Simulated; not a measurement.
# Sr2MoFeO6, r2SCAN: a self-consistent calculation at fixed positions

Program: an electronic-structure code (development build), plane waves with its own PAW datasets. The cell is a slab in vacuum. It was generated, and needn't be a real material.

## Input

Lengths are in Å, energies in eV and positions fractional. Keys for the starting density, mixing and convergence are left out.

```yaml
crystal:
  lattice:
    - [5.470701, 0.0, 0.0]
    - [-2.754595, 4.75319, 0.0]
    - [0.0, 0.0, 11.623508]
  atoms:
    - { symbol: Sr, position: [0.46472, 0.52286, 0.326032] }
    - { symbol: Sr, position: [0.102732, 0.866065, 0.136282] }
    - { symbol: Mo, position: [0.458294, 0.543649, 0.049169], spin: -2.0 }
    - { symbol: Fe, position: [0.808021, 0.166607, 0.241818], spin: 4.0 }
    - { symbol: O, position: [0.453577, 0.011505, 0.340898] }
    - { symbol: O, position: [0.107767, 0.346285, 0.142545] }
    - { symbol: O, position: [0.005219, 0.550223, 0.325112] }
    - { symbol: O, position: [0.629787, 0.384965, 0.15863] }
    - { symbol: O, position: [0.588759, 0.808856, 0.145346] }
    - { symbol: O, position: [0.974089, 0.016804, 0.314481] }
kpoints:
  mp_grid: { grid: [4, 4, 1], shift: [0.5, 0.5, 0.0] }
magnetization:
  spin_polarized: true
scf:
  occupations: { method: fermi_dirac }
hamiltonian:
  pseudopotentials: { kind: paw }
  xc: r2scan
basis:
  ecutwfc: 500
```

## Result

- Free energy: -19973.0620 eV per cell, -1997.3062 eV per atom (its zero depends on the PAW datasets)
- Energy extrapolated to zero smearing: -19973.0318 eV per cell
- Valence electrons: 86
- k-points at the start of the run: 8
- Spin: collinear
- Total spin moment of the cell: about 0.1 μB

Electrons near each atom are the smooth valence density's integral over a sphere (radii in Å: Sr 1.40, Mo 1.40, Fe 1.40, O 0.95). The spheres may overlap, only waves up to 11 Å⁻¹ are summed, and the values aren't ionic charges. The spin moments are the program's own, from other spheres that don't overlap.

| Atom | Electrons | Spin moment, μB |
|---|---|---|
| Sr 1 | 8.05 | 0.00 |
| Sr 2 | 8.07 | 0.00 |
| Mo 3 | 13.42 | -0.79 |
| Fe 4 | 16.56 | 2.72 |
| O 5 | 5.46 | -0.15 |
| O 6 | 5.75 | -0.01 |
| O 7 | 5.46 | -0.33 |
| O 8 | 5.69 | -0.05 |
| O 9 | 5.93 | -0.02 |
| O 10 | 5.65 | 0.12 |

Long-wave Fourier components of the smooth valence density, as the integral over the cell of the density times exp(-iG·r), in electrons:

| h k l | d, Å | Re | Im |
|---|---|---|---|
| 0 0 1 | 11.623 | 17.4 | -64.9 |
| 0 0 2 | 5.812 | -25.0 | -11.7 |
| 0 1 0 | 4.753 | -5.33 | -5.06 |
| 1 -1 0 | 4.750 | 3.95 | 14.7 |
| 1 0 0 | 4.733 | -5.06 | 6.92 |
| 0 1 1 | 4.400 | -16.9 | 1.05 |
| 0 1 -1 | 4.400 | -1.06 | 4.53 |
| 1 -1 1 | 4.397 | 20.5 | 7.55 |
| 1 -1 -1 | 4.397 | -1.49 | 2.39 |
| 1 0 1 | 4.384 | 2.66 | -3.23 |
| 1 0 -1 | 4.384 | -16.1 | 0.54 |
| 0 0 3 | 3.874 | 5.05 | -0.82 |
| 0 1 2 | 3.679 | -10.8 | 16.9 |
| 0 1 -2 | 3.679 | -12.2 | 7.31 |

This state isn't known to be the ground state.
